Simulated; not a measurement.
# Hg2IDyO4, PBE: a self-consistent calculation at fixed positions

Program: an electronic-structure code (development build), plane waves with its own PAW datasets. The cell is a known structure type with other elements put in, then strained and with its atoms displaced. It was generated, and needn't be a real material.

## Input

Lengths are in Å, energies in eV and positions fractional. Keys for the starting density, mixing and convergence are left out.

```yaml
crystal:
  lattice:
    - [3.816199, -0.078642, 0.13198]
    - [-0.078642, 3.786254, 0.06913]
    - [0.323099, 0.169238, 9.314645]
  atoms:
    - { symbol: Hg, position: [0.466071, 0.53952, 0.737132] }
    - { symbol: Hg, position: [0.490508, 0.536516, 0.264818] }
    - { symbol: I, position: [0.968438, 0.985198, 0.507058] }
    - { symbol: Dy, position: [0.007388, 0.02844, 0.001766] }
    - { symbol: O, position: [0.527439, 0.98986, 0.846439] }
    - { symbol: O, position: [0.01394, 0.552781, 0.859637] }
    - { symbol: O, position: [0.492516, 0.037978, 0.141881] }
    - { symbol: O, position: [0.011629, 0.467274, 0.158391] }
kpoints:
  mp_grid: { grid: [5, 5, 2], shift: [0.0, 0.5, 0.0] }
magnetization:
  spin_polarized: false
scf:
  occupations: { method: fermi_dirac }
  lower_state_search: "off"
hamiltonian:
  pseudopotentials: { kind: paw }
  xc: pbe
basis:
  ecutwfc: 420
```

## Result

- Free energy: -48007.5060 eV per cell, -6000.9383 eV per atom (its zero depends on the PAW datasets)
- Energy extrapolated to zero smearing: -48007.1534 eV per cell
- Valence electrons: 101
- k-points at the start of the run: 26
- Spin: not polarised

Electrons near each atom are the smooth valence density's integral over a sphere (radii in Å: Hg 1.40, I 1.40, Dy 1.40, O 0.95). The spheres may overlap, only waves up to 11 Å⁻¹ are summed, and the values aren't ionic charges.

| Atom | Electrons |
|---|---|
| Hg 1 | 18.72 |
| Hg 2 | 18.60 |
| I 3 | 15.02 |
| Dy 4 | 17.97 |
| O 5 | 5.60 |
| O 6 | 5.63 |
| O 7 | 5.59 |
| O 8 | 5.59 |

Long-wave Fourier components of the smooth valence density, as its integral over the cell times exp(-iG·r), in electrons:

| h k l | d, Å | Re | Im |
|---|---|---|---|
| 0 0 1 | 9.293 | 13.5 | 0.38 |
| 0 0 2 | 4.646 | -8.68 | -1.01 |
| 1 0 0 | 3.807 | -2.42 | -2.43 |
| 0 1 0 | 3.782 | -1.80 | 5.17 |
| 1 0 1 | 3.613 | 6.35 | -2.60 |
| 0 1 1 | 3.551 | 1.46 | -3.09 |
| 0 1 -1 | 3.457 | 8.49 | -5.33 |
| 1 0 -1 | 3.439 | 3.96 | -2.83 |
| 0 0 3 | 3.098 | -7.73 | 1.37 |
| 1 0 2 | 3.052 | 46.1 | 3.78 |
| 0 1 2 | 2.990 | 42.7 | -8.54 |
| 0 1 -2 | 2.879 | 48.3 | -5.00 |
| 1 0 -2 | 2.848 | 45.5 | 5.36 |
| 1 -1 0 | 2.743 | 26.0 | 10.9 |

This state isn't known to be the ground state.
